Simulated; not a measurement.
# ZnCa2N2, a composed functional: a self-consistent calculation at fixed positions

Program: an electronic-structure code (development build), plane waves with its own PAW datasets. The cell is strained, with displaced atoms. It was generated, and needn't be a real material.

## Input

Lengths are in Å, energies in eV and positions fractional. Keys for the starting density, mixing and convergence are left out.

```yaml
crystal:
  lattice:
    - [0.049454, 3.586614, -0.096863]
    - [3.463832, 0.049454, -0.089623]
    - [1.914934, 1.989114, -6.396252]
  atoms:
    - { symbol: Zn, position: [0.070414, 0.977796, 0.00494] }
    - { symbol: Ca, position: [0.366047, 0.346365, 0.318515] }
    - { symbol: Ca, position: [0.632982, 0.685343, 0.678211] }
    - { symbol: "N", position: [0.129757, 0.170039, 0.712672] }
    - { symbol: "N", position: [0.874595, 0.859714, 0.274531] }
kpoints:
  mp_grid: { grid: [5, 6, 3], shift: [0.5, 0.0, 0.5] }
magnetization:
  spin_polarized: false
scf:
  occupations: { method: fermi_dirac, width: 0.0422 }
  lower_state_search: "off"
hamiltonian:
  pseudopotentials: { kind: paw }
  xc: { exchange: r2scan, correlation: pbe }
basis:
  ecutwfc: 500
```

## Result

- Free energy: -7742.1029 eV per cell, -1548.4206 eV per atom (its zero depends on the PAW datasets)
- Energy extrapolated to zero smearing: -7742.1029 eV per cell
- Valence electrons: 42
- k-points at the start of the run: 46
- Spin: not polarised

Electrons near each atom are the smooth valence density's integral over a sphere (radii in Å: Zn 1.40, Ca 1.40, N 1.02). The spheres may overlap, only waves up to 11 Å⁻¹ are summed, and the values aren't ionic charges.

| Atom | Electrons |
|---|---|
| Zn 1 | 12.25 |
| Ca 2 | 8.59 |
| Ca 3 | 8.57 |
| N 4 | 4.84 |
| N 5 | 4.97 |

Long-wave Fourier components of the smooth valence density, as the integral over the cell of the density times exp(-iG·r), in electrons:

| h k l | d, Å | Re | Im |
|---|---|---|---|
| 0 0 1 | 6.290 | 1.73 | -0.46 |
| 1 0 1 | 3.494 | 7.76 | -4.08 |
| 1 0 0 | 3.398 | 5.28 | -3.94 |
| 0 1 1 | 3.379 | 7.21 | 1.32 |
| 0 1 0 | 3.294 | 7.18 | 1.42 |
| 0 0 2 | 3.145 | -6.00 | -1.26 |
| 1 0 2 | 2.798 | 11.6 | -4.06 |
| 0 1 2 | 2.736 | 12.8 | -0.13 |
| 1 0 -1 | 2.655 | 11.6 | -2.90 |
| 0 1 -1 | 2.606 | 11.9 | 0.98 |
| 1 1 1 | 2.521 | 22.5 | -3.70 |
| 1 -1 0 | 2.457 | 20.7 | -2.75 |
| 1 1 2 | 2.402 | 1.02 | -2.24 |
| 1 -1 1 | 2.289 | -1.44 | -4.90 |

This state isn't known to be the ground state.
